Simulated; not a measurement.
# Li4Se2H8, PBE: a self-consistent calculation at fixed positions

Program: an electronic-structure code (development build), plane waves with its own PAW datasets. The cell is a known structure type with other elements put in, then strained and with its atoms displaced. It was generated, and needn't be a real material.

## Input

Lengths are in Å, energies in eV and positions fractional. Keys for the starting density, mixing and convergence are left out.

```yaml
crystal:
  lattice:
    - [2.67083, 3.985177, 0.004655]
    - [2.734429, -4.028034, 0.059881]
    - [-0.072795, 0.041976, -5.985481]
  atoms:
    - { symbol: Li, position: [0.526023, 0.527517, 0.01457] }
    - { symbol: Li, position: [0.475322, 0.495247, 0.501302] }
    - { symbol: Li, position: [0.17806, 0.799181, 0.740931] }
    - { symbol: Li, position: [0.83076, 0.246513, 0.295764] }
    - { symbol: Se, position: [0.879379, 0.144303, 0.741605] }
    - { symbol: Se, position: [0.135516, 0.869628, 0.236153] }
    - { symbol: H, position: [0.22455, 0.740337, 0.433737] }
    - { symbol: H, position: [0.737332, 0.244046, 0.929721] }
    - { symbol: H, position: [0.744993, 0.238742, 0.559537] }
    - { symbol: H, position: [0.240695, 0.79649, 0.066914] }
    - { symbol: H, position: [0.747546, 0.835551, 0.763985] }
    - { symbol: H, position: [0.281561, 0.200724, 0.241371] }
    - { symbol: H, position: [0.79236, 0.716955, 0.272766] }
    - { symbol: H, position: [0.181998, 0.282649, 0.743389] }
kpoints:
  mp_grid: { grid: [4, 4, 3], shift: [0.5, 0.0, 0.0] }
magnetization:
  spin_polarized: false
scf:
  occupations: { method: fermi_dirac }
  lower_state_search: "off"
hamiltonian:
  pseudopotentials: { kind: paw }
  xc: pbe
basis:
  ecutwfc: 420
```

## Result

- Free energy: -11869.5635 eV per cell, -847.8260 eV per atom (its zero depends on the PAW datasets)
- Energy extrapolated to zero smearing: -11869.4941 eV per cell
- Valence electrons: 52
- k-points at the start of the run: 24
- Spin: not polarised

Electrons near each atom are the smooth valence density's integral over a sphere (radii in Å: Li 1.40, Se 1.40, H 0.66). The spheres may overlap, only waves up to 11 Å⁻¹ are summed, and the values aren't ionic charges.

| Atom | Electrons |
|---|---|
| Li 1 | 2.74 |
| Li 2 | 2.82 |
| Li 3 | 2.82 |
| Li 4 | 2.84 |
| Se 5 | 16.06 |
| Se 6 | 15.99 |
| H 7 | 0.74 |
| H 8 | 0.74 |
| H 9 | 0.79 |
| H 10 | 0.98 |
| H 11 | 0.78 |
| H 12 | 0.72 |
| H 13 | 0.70 |
| H 14 | 0.82 |

Long-wave Fourier components of the smooth valence density, as its integral over the cell times exp(-iG·r), in electrons:

| h k l | d, Å | Re | Im |
|---|---|---|---|
| 0 0 1 | 5.984 | -0.49 | -0.14 |
| 0 1 0 | 4.513 | 13.7 | -0.65 |
| 1 0 0 | 4.448 | 16.0 | -0.80 |
| 1 -1 0 | 4.006 | -1.80 | -0.39 |
| 0 1 -1 | 3.652 | -14.8 | 1.88 |
| 1 0 -1 | 3.591 | 14.5 | -2.10 |
| 0 1 1 | 3.556 | 16.0 | 2.07 |
| 1 0 1 | 3.549 | -14.9 | 0.12 |
| 1 -1 1 | 3.350 | -21.6 | -2.25 |
| 1 -1 -1 | 3.308 | 22.6 | -2.27 |
| 0 0 2 | 2.992 | -21.8 | -2.41 |
| 1 1 0 | 2.702 | 27.0 | -2.42 |
| 0 1 -2 | 2.526 | -17.4 | 2.31 |
| 1 0 -2 | 2.497 | -15.9 | 2.02 |

This state isn't known to be the ground state.
